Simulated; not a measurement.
# ScHg, PBE: a self-consistent calculation at fixed positions

Program: an electronic-structure code (development build), plane waves with its own PAW datasets. The cell matches entry 1522352 of the Crystallography Open Database, at 1.002 times its volume per atom.

## Input

Lengths are in Å, energies in eV and positions fractional. Keys for the starting density, mixing and convergence are left out.

```yaml
crystal:
  lattice:
    - [3.482465, 0.0, 0.0]
    - [0.0, 3.482465, 0.0]
    - [0.0, 0.0, 3.482465]
  atoms:
    - { symbol: Sc, position: [0.5, 0.5, 0.5] }
    - { symbol: Hg, position: [0.0, 0.0, 0.0] }
kpoints:
  mp_grid: { grid: [5, 5, 5], shift: [0.5, 0.5, 0.5] }
magnetization:
  spin_polarized: false
scf:
  occupations: { method: fermi_dirac }
  lower_state_search: "off"
hamiltonian:
  pseudopotentials: { kind: paw }
  xc: pbe
basis:
  ecutwfc: 420
```

## Result

- Free energy: -15950.1686 eV per cell, -7975.0843 eV per atom (its zero depends on the PAW datasets)
- Energy extrapolated to zero smearing: -15950.1408 eV per cell
- Valence electrons: 31
- k-points at the start of the run: 10
- Spin: not polarised

Electrons near each atom are the smooth valence density's integral over a sphere (radii in Å: Sc 1.40, Hg 1.40). The spheres may overlap, only waves up to 11 Å⁻¹ are summed, and the values aren't ionic charges.

| Atom | Electrons |
|---|---|
| Sc 1 | 9.46 |
| Hg 2 | 18.75 |

Long-wave Fourier components of the smooth valence density, as its integral over the cell times exp(-iG·r), in electrons:

| h k l | d, Å | Re | Im |
|---|---|---|---|
| 0 0 1 | 3.482 | 6.94 | 0.00 |
| 0 1 0 | 3.482 | 6.94 | 0.00 |
| 1 0 0 | 3.482 | 6.94 | 0.00 |
| 0 1 1 | 2.462 | 15.4 | 0.00 |
| 0 1 -1 | 2.462 | 15.4 | 0.00 |
| 1 0 1 | 2.462 | 15.4 | 0.00 |
| 1 0 -1 | 2.462 | 15.4 | 0.00 |
| 1 1 0 | 2.462 | 15.4 | 0.00 |
| 1 -1 0 | 2.462 | 15.4 | 0.00 |
| 1 1 1 | 2.011 | 3.56 | 0.00 |
| 1 1 -1 | 2.011 | 3.56 | 0.00 |
| 1 -1 1 | 2.011 | 3.56 | 0.00 |
| 1 -1 -1 | 2.011 | 3.56 | 0.00 |
| 0 0 2 | 1.741 | 9.29 | 0.00 |

This state isn't known to be the ground state.
